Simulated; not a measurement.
# N2, r2SCANh: a self-consistent calculation at fixed positions

Program: an electronic-structure code (development build), plane waves with its own PAW datasets. The system is an isolated atom, molecule or cluster in a periodic box.

## Input

Lengths are in Å, energies in eV and positions fractional. Keys for the starting density, mixing and convergence are left out.

```yaml
crystal:
  lattice:
    - [10.05617, 0.0, 0.0]
    - [0.0, 8.455062, 0.0]
    - [0.0, 0.0, 10.108412]
  atoms:
    - { symbol: "N", position: [0.442001609, 0.510053952, 0.419452746], spin: 3.0 }
    - { symbol: "N", position: [0.557998391, 0.489946048, 0.580547254] }
kpoints:
  mp_grid: { grid: [1, 1, 1], shift: [0, 0, 0] }
magnetization:
  spin_polarized: true
scf:
  occupations: { method: fermi_dirac, width: 0.0153 }
hamiltonian:
  pseudopotentials: { kind: paw }
  xc: r2scanh
basis:
  ecutwfc: 500
total_charge: 1
```

## Result

- Free energy: -750.2247 eV per cell, -375.1123 eV per atom (its zero depends on the PAW datasets)
- Valence electrons: 9
- k-points at the start of the run: 1
- Spin: collinear
- Total spin moment of the cell: about 5.0 μB

Electrons near each atom are the smooth valence density's integral over a sphere (radii in Å: N 1.02). The spheres may overlap, only waves up to 11 Å⁻¹ are summed, and the values aren't ionic charges. The spin moments are the program's own, from other spheres that don't overlap.

| Atom | Electrons | Spin moment, μB |
|---|---|---|
| N 1 | 3.84 | 1.95 |
| N 2 | 3.84 | 1.95 |

Long-wave Fourier components of the smooth valence density, as its integral over the cell times exp(-iG·r), in electrons:

| h k l | d, Å | Re | Im |
|---|---|---|---|
| 0 0 1 | 10.108 | -7.62 | 0.00 |
| 1 0 0 | 10.056 | -8.11 | 0.00 |
| 0 1 0 | 8.455 | -8.50 | 0.00 |
| 1 0 1 | 7.129 | 5.48 | 0.00 |
| 1 0 -1 | 7.129 | 8.24 | 0.00 |
| 0 1 1 | 6.485 | 7.44 | 0.00 |
| 0 1 -1 | 6.485 | 6.96 | 0.00 |
| 1 1 0 | 6.472 | 7.84 | 0.00 |
| 1 -1 0 | 6.472 | 7.49 | 0.00 |
| 1 1 1 | 5.450 | -5.55 | 0.00 |
| 1 1 -1 | 5.450 | -7.72 | 0.00 |
| 1 -1 1 | 5.450 | -4.81 | 0.00 |
| 1 -1 -1 | 5.450 | -7.86 | 0.00 |
| 0 0 2 | 5.054 | 4.22 | 0.00 |

This state isn't known to be the ground state.
